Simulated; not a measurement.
# F3ScMn, r2SCAN: a self-consistent calculation at fixed positions

Program: an electronic-structure code (development build), plane waves with its own PAW datasets. The cell is a known structure type with other elements put in, then strained and with its atoms displaced. It was generated, and needn't be a real material.

## Input

Lengths are in Å, energies in eV and positions fractional. Keys for the starting density, mixing and convergence are left out.

```yaml
crystal:
  lattice:
    - [3.789255, 0.028724, -0.036021]
    - [0.028724, 3.835914, 0.020677]
    - [-0.036021, 0.020677, 3.854549]
  atoms:
    - { symbol: F, position: [0.493106, 0.996308, 0.998888] }
    - { symbol: F, position: [0.027665, 0.514373, 0.969345] }
    - { symbol: F, position: [0.98293, 0.025165, 0.510251] }
    - { symbol: Sc, position: [0.497269, 0.492744, 0.476663] }
    - { symbol: Mn, position: [0.994192, 0.987364, 0.015839] }
kpoints:
  mp_grid: { grid: [5, 5, 5], shift: [0.0, 0.0, 0.5] }
magnetization:
  spin_polarized: false
scf:
  occupations: { method: fermi_dirac, width: 0.0721 }
  lower_state_search: "off"
hamiltonian:
  pseudopotentials: { kind: paw }
  xc: r2scan
basis:
  ecutwfc: 500
```

## Result

- Free energy: -8473.0655 eV per cell, -1694.6131 eV per atom (its zero depends on the PAW datasets)
- Energy extrapolated to zero smearing: -8473.0329 eV per cell
- Valence electrons: 47
- k-points at the start of the run: 63
- Spin: not polarised

Electrons near each atom are the smooth valence density's integral over a sphere (radii in Å: F 0.96, Sc 1.40, Mn 1.40). The spheres may overlap, only waves up to 11 Å⁻¹ are summed, and the values aren't ionic charges.

| Atom | Electrons |
|---|---|
| F 1 | 6.83 |
| F 2 | 6.82 |
| F 3 | 6.81 |
| Sc 4 | 9.34 |
| Mn 5 | 15.86 |

Long-wave Fourier components of the smooth valence density, as its integral over the cell times exp(-iG·r), in electrons:

| h k l | d, Å | Re | Im |
|---|---|---|---|
| 0 0 1 | 3.854 | 10.3 | -0.75 |
| 0 1 0 | 3.835 | 10.3 | 0.34 |
| 1 0 0 | 3.788 | 10.2 | -0.35 |
| 0 1 1 | 2.734 | 10.7 | 1.70 |
| 1 0 -1 | 2.728 | 10.2 | -2.33 |
| 1 1 0 | 2.716 | 10.6 | 2.27 |
| 0 1 -1 | 2.704 | 10.5 | 3.19 |
| 1 0 1 | 2.676 | 10.3 | -0.07 |
| 1 -1 0 | 2.675 | 10.2 | 1.07 |
| 1 1 -1 | 2.226 | -9.32 | 3.88 |
| 1 -1 -1 | 2.220 | -9.08 | 1.02 |
| 1 1 1 | 2.214 | -9.40 | -0.34 |
| 1 -1 1 | 2.176 | -9.34 | -3.21 |
| 0 0 2 | 1.927 | 22.2 | 0.70 |

This state isn't known to be the ground state.
